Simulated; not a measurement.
# AgO2Fe, PBE0: a self-consistent calculation at fixed positions

Program: an electronic-structure code (development build), plane waves with its own PAW datasets. The cell is strained, with displaced atoms. It was generated, and needn't be a real material.

## Input

Lengths are in Å, energies in eV and positions fractional. Keys for the starting density, mixing and convergence are left out.

```yaml
crystal:
  lattice:
    - [2.960346, 0.001111, 0.033323]
    - [-1.479211, 2.574131, -0.017252]
    - [-1.411908, 0.856279, 5.978826]
  atoms:
    - { symbol: Ag, position: [0.977975, 0.983474, 0.982551] }
    - { symbol: O, position: [0.112981, 0.894119, 0.333824] }
    - { symbol: O, position: [0.872522, 0.095079, 0.665576] }
    - { symbol: Fe, position: [0.516408, 0.513463, 0.490453], spin: 4.0 }
kpoints:
  mp_grid: { grid: [7, 7, 3], shift: [0, 0, 0] }
magnetization:
  spin_polarized: true
scf:
  occupations: { method: fermi_dirac }
hamiltonian:
  pseudopotentials: { kind: paw }
  xc: pbe0
basis:
  ecutwfc: 420
```

## Result

- Free energy: -13206.0522 eV per cell, -3301.5130 eV per atom (its zero depends on the PAW datasets)
- Energy extrapolated to zero smearing: -13206.0522 eV per cell
- Valence electrons: 47
- k-points at the start of the run: 74
- Spin: collinear
- Total spin moment of the cell: about 5.0 μB

Electrons near each atom are the smooth valence density's integral over a sphere (radii in Å: Ag 1.40, O 0.95, Fe 1.40). The spheres may overlap, only waves up to 11 Å⁻¹ are summed, and the values aren't ionic charges. The spin moments are the program's own, from other spheres that don't overlap.

| Atom | Electrons | Spin moment, μB |
|---|---|---|
| Ag 1 | 18.38 | 0.03 |
| O 2 | 5.83 | 0.30 |
| O 3 | 5.85 | 0.28 |
| Fe 4 | 16.13 | 3.94 |

Long-wave Fourier components of the smooth valence density, as its integral over the cell times exp(-iG·r), in electrons:

| h k l | d, Å | Re | Im |
|---|---|---|---|
| 0 0 1 | 5.995 | -3.11 | 0.99 |
| 0 0 2 | 2.997 | 19.0 | 4.07 |
| 0 1 0 | 2.549 | 7.37 | 2.22 |
| 1 0 0 | 2.548 | 6.69 | 2.82 |
| 1 -1 -1 | 2.533 | 6.92 | 0.03 |
| 1 -1 0 | 2.480 | 22.1 | 0.20 |
| 0 1 1 | 2.475 | 21.2 | 2.05 |
| 1 0 -1 | 2.456 | 22.1 | -1.21 |
| 1 0 1 | 2.248 | 11.9 | 1.65 |
| 0 1 -1 | 2.235 | 12.3 | -1.59 |
| 1 -1 -2 | 2.209 | 11.8 | -3.06 |
| 1 -1 1 | 2.108 | -5.98 | 0.84 |
| 0 1 2 | 2.093 | -6.11 | 2.31 |
| 1 0 -2 | 2.071 | -5.71 | 0.94 |

This state isn't known to be the ground state. A hybrid can settle in a wrong state on a partly filled d or f shell, so these values are doubtful.
